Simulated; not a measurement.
# I2Zn2O8H2, revPBE: a self-consistent calculation at fixed positions

Program: an electronic-structure code (development build), plane waves with its own PAW datasets. The cell is strained, with displaced atoms. It was generated, and needn't be a real material.

## Input

Lengths are in Å, energies in eV and positions fractional. Keys for the starting density, mixing and convergence are left out.

```yaml
crystal:
  lattice:
    - [4.661534, 0.007034, -0.045089]
    - [2.322314, -5.56777, -0.077755]
    - [0.06313, -0.062194, -6.318553]
  atoms:
    - { symbol: I, position: [0.765946, 0.373419, 0.647103] }
    - { symbol: I, position: [0.167658, 0.60996, 0.145373] }
    - { symbol: Zn, position: [0.481002, 0.992832, 0.893319] }
    - { symbol: Zn, position: [0.485454, 0.975005, 0.39895] }
    - { symbol: O, position: [0.678082, 0.131391, 0.651192] }
    - { symbol: O, position: [0.797821, 0.878146, 0.171085] }
    - { symbol: O, position: [0.025814, 0.306706, 0.445372] }
    - { symbol: O, position: [0.33827, 0.695144, 0.931078] }
    - { symbol: O, position: [0.585281, 0.335931, 0.433238] }
    - { symbol: O, position: [0.89833, 0.692527, 0.933502] }
    - { symbol: O, position: [0.217834, 0.168999, 0.156682] }
    - { symbol: O, position: [0.392284, 0.818994, 0.650934] }
    - { symbol: H, position: [0.019387, 0.330482, 0.156745] }
    - { symbol: H, position: [0.361851, 0.679676, 0.63485] }
kpoints:
  mp_grid: { grid: [4, 3, 3], shift: [0.5, 0.5, 0.5] }
magnetization:
  spin_polarized: false
scf:
  occupations: { method: fermi_dirac, width: 0.0585 }
  lower_state_search: "off"
hamiltonian:
  pseudopotentials: { kind: paw }
  xc: revpbe
basis:
  ecutwfc: 420
```

## Result

- Free energy: -26238.7266 eV per cell, -1874.1948 eV per atom (its zero depends on the PAW datasets)
- Energy extrapolated to zero smearing: -26238.7117 eV per cell
- Valence electrons: 108
- k-points at the start of the run: 18
- Spin: not polarised

Electrons near each atom are the smooth valence density's integral over a sphere (radii in Å: I 1.40, Zn 1.40, O 0.95, H 0.66). The spheres may overlap, only waves up to 11 Å⁻¹ are summed, and the values aren't ionic charges.

| Atom | Electrons |
|---|---|
| I 1 | 17.48 |
| I 2 | 16.39 |
| Zn 3 | 11.45 |
| Zn 4 | 11.57 |
| O 5 | 5.99 |
| O 6 | 5.78 |
| O 7 | 5.92 |
| O 8 | 5.89 |
| O 9 | 5.96 |
| O 10 | 5.84 |
| O 11 | 5.75 |
| O 12 | 5.93 |
| H 13 | 0.89 |
| H 14 | 1.24 |

Long-wave Fourier components of the smooth valence density, as its integral over the cell times exp(-iG·r), in electrons:

| h k l | d, Å | Re | Im |
|---|---|---|---|
| 0 0 1 | 6.317 | -1.15 | 0.25 |
| 0 1 0 | 5.571 | 3.74 | 1.51 |
| 1 0 0 | 4.305 | -13.3 | 0.74 |
| 1 1 0 | 4.295 | -9.06 | -1.29 |
| 0 1 1 | 4.220 | 3.99 | 25.3 |
| 0 1 -1 | 4.138 | -3.87 | 24.2 |
| 1 1 1 | 3.595 | 5.64 | 27.7 |
| 1 0 1 | 3.575 | -7.10 | -27.3 |
| 1 0 -1 | 3.540 | 24.6 | -5.50 |
| 1 1 -1 | 3.510 | -24.6 | 4.71 |
| 0 0 2 | 3.158 | 4.26 | -7.76 |
| 1 -1 0 | 2.909 | -35.7 | 1.45 |
| 1 2 0 | 2.900 | -36.9 | -6.66 |
| 0 2 0 | 2.785 | -0.01 | 4.10 |

This state isn't known to be the ground state.
